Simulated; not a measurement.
# GeBrCu3S3, PBE: a self-consistent calculation at fixed positions

Program: an electronic-structure code (development build), plane waves with its own PAW datasets. The cell is a known structure type with other elements put in, at an estimated volume. It was generated, and needn't be a real material.

## Input

Lengths are in Å, energies in eV and positions fractional. Keys for the starting density, mixing and convergence are left out.

```yaml
crystal:
  lattice:
    - [3.560792, 2.055824, 3.354737]
    - [-3.560792, 2.055824, 3.354737]
    - [0.0, -4.111648, 3.354737]
  atoms:
    - { symbol: Ge, position: [0.25, 0.25, 0.25] }
    - { symbol: Br, position: [0.5691, 0.5691, 0.5691] }
    - { symbol: Cu, position: [0.7684, 0.1991, 0.7684] }
    - { symbol: Cu, position: [0.7684, 0.7684, 0.1991] }
    - { symbol: Cu, position: [0.1991, 0.7684, 0.7684] }
    - { symbol: S, position: [0.9734, 0.4641, 0.9734] }
    - { symbol: S, position: [0.9734, 0.9734, 0.4641] }
    - { symbol: S, position: [0.4641, 0.9734, 0.9734] }
kpoints:
  mp_grid: { grid: [4, 4, 4], shift: [0.0, 0.0, 0.0] }
magnetization:
  spin_polarized: false
scf:
  occupations: { method: fermi_dirac, width: 0.1292 }
  lower_state_search: "off"
hamiltonian:
  pseudopotentials: { kind: paw }
  xc: pbe
basis:
  ecutwfc: 420
```

## Result

- Free energy: -29661.1791 eV per cell, -3707.6474 eV per atom (its zero depends on the PAW datasets)
- Energy extrapolated to zero smearing: -29661.0256 eV per cell
- Valence electrons: 96
- k-points at the start of the run: 13
- Spin: not polarised

Electrons near each atom are the smooth valence density's integral over a sphere (radii in Å: Ge 1.40, Br 1.40, Cu 1.40, S 1.32). The spheres may overlap, only waves up to 11 Å⁻¹ are summed, and the values aren't ionic charges.

| Atom | Electrons |
|---|---|
| Ge 1 | 12.94 |
| Br 2 | 6.25 |
| Cu 3 | 18.88 |
| Cu 4 | 18.88 |
| Cu 5 | 18.88 |
| S 6 | 5.52 |
| S 7 | 5.52 |
| S 8 | 5.52 |

Long-wave Fourier components of the smooth valence density, as its integral over the cell times exp(-iG·r), in electrons:

| h k l | d, Å | Re | Im |
|---|---|---|---|
| 0 0 1 | 5.259 | 9.21 | 8.48 |
| 0 1 0 | 5.259 | 9.21 | 8.48 |
| 1 0 0 | 5.259 | 9.21 | 8.48 |
| 0 1 1 | 3.899 | 4.24 | 5.47 |
| 1 0 1 | 3.899 | 4.24 | 5.47 |
| 1 1 0 | 3.899 | 4.24 | 5.47 |
| 1 0 -1 | 3.561 | -1.84 | 0.00 |
| 1 -1 0 | 3.561 | -1.84 | 0.00 |
| 0 1 -1 | 3.561 | -1.84 | 0.00 |
| 1 1 1 | 3.355 | -12.9 | 54.0 |
| 1 -1 1 | 2.948 | -8.46 | -49.4 |
| 1 -1 -1 | 2.948 | -8.46 | 49.4 |
| 1 1 -1 | 2.948 | -8.46 | -49.4 |
| 0 0 2 | 2.629 | -39.4 | -1.35 |

This state isn't known to be the ground state.
